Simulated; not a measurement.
# OH, r2SCAN: a self-consistent calculation at fixed positions

Program: an electronic-structure code (development build), plane waves with its own PAW datasets. The system is an isolated atom, molecule or cluster in a periodic box.

## Input

Lengths are in Å, energies in eV and positions fractional. Keys for the starting density, mixing and convergence are left out.

```yaml
crystal:
  lattice:
    - [10.501035, 0.0, 0.0]
    - [0.0, 9.007397, 0.0]
    - [0.0, 0.0, 9.987143]
  atoms:
    - { symbol: O, position: [0.542915997, 0.501430756, 0.484551622], spin: 1.0 }
    - { symbol: H, position: [0.457084003, 0.498569244, 0.515448378] }
kpoints:
  mp_grid: { grid: [1, 1, 1], shift: [0.0, 0.0, 0.0] }
magnetization:
  spin_polarized: true
scf:
  occupations: { method: fermi_dirac, width: 0.0688 }
hamiltonian:
  pseudopotentials: { kind: paw }
  xc: r2scan
basis:
  ecutwfc: 500
```

## Result

- Free energy: -581.4628 eV per cell, -290.7314 eV per atom (its zero depends on the PAW datasets)
- Energy extrapolated to zero smearing: -581.4628 eV per cell
- Valence electrons: 7
- k-points at the start of the run: 1
- Spin: collinear
- Total spin moment of the cell: about 1.0 μB

Electrons near each atom are the smooth valence density's integral over a sphere (radii in Å: O 0.95, H 0.66). The spheres may overlap, only waves up to 11 Å⁻¹ are summed, and the values aren't ionic charges. The spin moments are the program's own, from other spheres that don't overlap.

| Atom | Electrons | Spin moment, μB |
|---|---|---|
| O 1 | 5.52 | 0.31 |
| H 2 | 1.09 | -0.01 |

Long-wave Fourier components of the smooth valence density, as its integral over the cell times exp(-iG·r), in electrons:

| h k l | d, Å | Re | Im |
|---|---|---|---|
| 1 0 0 | 10.501 | -6.54 | 1.47 |
| 0 0 1 | 9.987 | -6.74 | -0.54 |
| 0 1 0 | 9.007 | -6.67 | 0.05 |
| 1 0 1 | 7.237 | 6.48 | -0.92 |
| 1 0 -1 | 7.237 | 6.13 | -1.91 |
| 1 1 0 | 6.837 | 6.23 | -1.45 |
| 1 -1 0 | 6.837 | 6.25 | -1.36 |
| 0 1 1 | 6.689 | 6.46 | 0.47 |
| 0 1 -1 | 6.689 | 6.40 | -0.56 |
| 1 1 1 | 5.642 | -6.21 | 0.93 |
| 1 1 -1 | 5.642 | -5.82 | 1.86 |
| 1 -1 1 | 5.642 | -6.16 | 0.83 |
| 1 -1 -1 | 5.642 | -5.89 | 1.79 |
| 2 0 0 | 5.250 | 5.32 | -2.58 |

This state isn't known to be the ground state.
